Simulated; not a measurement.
# La2Bi2, a composed functional: a self-consistent calculation at fixed positions

Program: an electronic-structure code (development build), plane waves with its own PAW datasets. The cell is a crystal's, with a point defect. It was generated, and needn't be a real material.

## Input

Lengths are in Å, energies in eV and positions fractional. Keys for the starting density, mixing and convergence are left out.

```yaml
crystal:
  lattice:
    - [-3.263083, -0.00029, 3.265616]
    - [3.261724, -0.000209, 3.264257]
    - [8.2e-05, 6.524857, -0.000499]
  atoms:
    - { symbol: La, position: [0.985683, 0.932547, 0.000752] }
    - { symbol: Bi, position: [0.470554, 0.503603, 0.477091] }
    - { symbol: La, position: [0.059654, 0.948006, 0.514209] }
    - { symbol: Bi, position: [0.469738, 0.425955, 0.032063] }
kpoints:
  mp_grid: { grid: [2, 2, 2], shift: [0, 0, 0] }
magnetization:
  spin_polarized: false
scf:
  occupations: { method: fermi_dirac, width: 0.0682 }
hamiltonian:
  pseudopotentials: { kind: paw }
  xc:
    exchange: pbe
    correlation: pbe
    exx: { coeff: 0.297, omega: 0.209 }
basis:
  ecutwfc: 420
```

## Result

The hybrid ran on the mesh above. Its free energy and density were then corrected to a 4×4×3 mesh, by adding the change that a PBE run showed between the two meshes.

- Free energy: -37313.6786 eV per cell, -9328.4197 eV per atom (its zero depends on the PAW datasets)
- Valence electrons: 52
- k-points at the start of the run: 8
- Spin: not polarised

Electrons near each atom are the smooth valence density's integral over a sphere (radii in Å: La 1.40, Bi 1.40). The spheres may overlap, only waves up to 11 Å⁻¹ are summed, and the values aren't ionic charges.

| Atom | Electrons |
|---|---|
| La 1 | 8.22 |
| Bi 2 | 13.06 |
| La 3 | 8.30 |
| Bi 4 | 12.99 |

Long-wave Fourier components of the smooth valence density, as its integral over the cell times exp(-iG·r), in electrons:

| h k l | d, Å | Re | Im |
|---|---|---|---|
| 0 0 1 | 6.525 | -0.12 | -3.69 |
| 1 0 0 | 4.617 | -9.00 | -6.11 |
| 0 1 0 | 4.615 | -8.61 | 0.20 |
| 1 0 -1 | 3.769 | 0.92 | -1.24 |
| 1 0 1 | 3.768 | 0.03 | 6.17 |
| 0 1 -1 | 3.768 | 1.92 | -7.65 |
| 0 1 1 | 3.767 | -0.05 | -0.49 |
| 1 1 0 | 3.265 | 23.7 | 8.59 |
| 0 0 2 | 3.262 | 25.4 | -1.79 |
| 1 -1 0 | 3.262 | 24.3 | -4.97 |
| 1 1 -1 | 2.920 | -3.18 | 7.33 |
| 1 1 1 | 2.920 | -0.92 | 3.35 |
| 1 -1 -1 | 2.918 | 0.53 | -0.16 |
| 1 -1 1 | 2.918 | 0.53 | -4.75 |

This state isn't known to be the ground state.
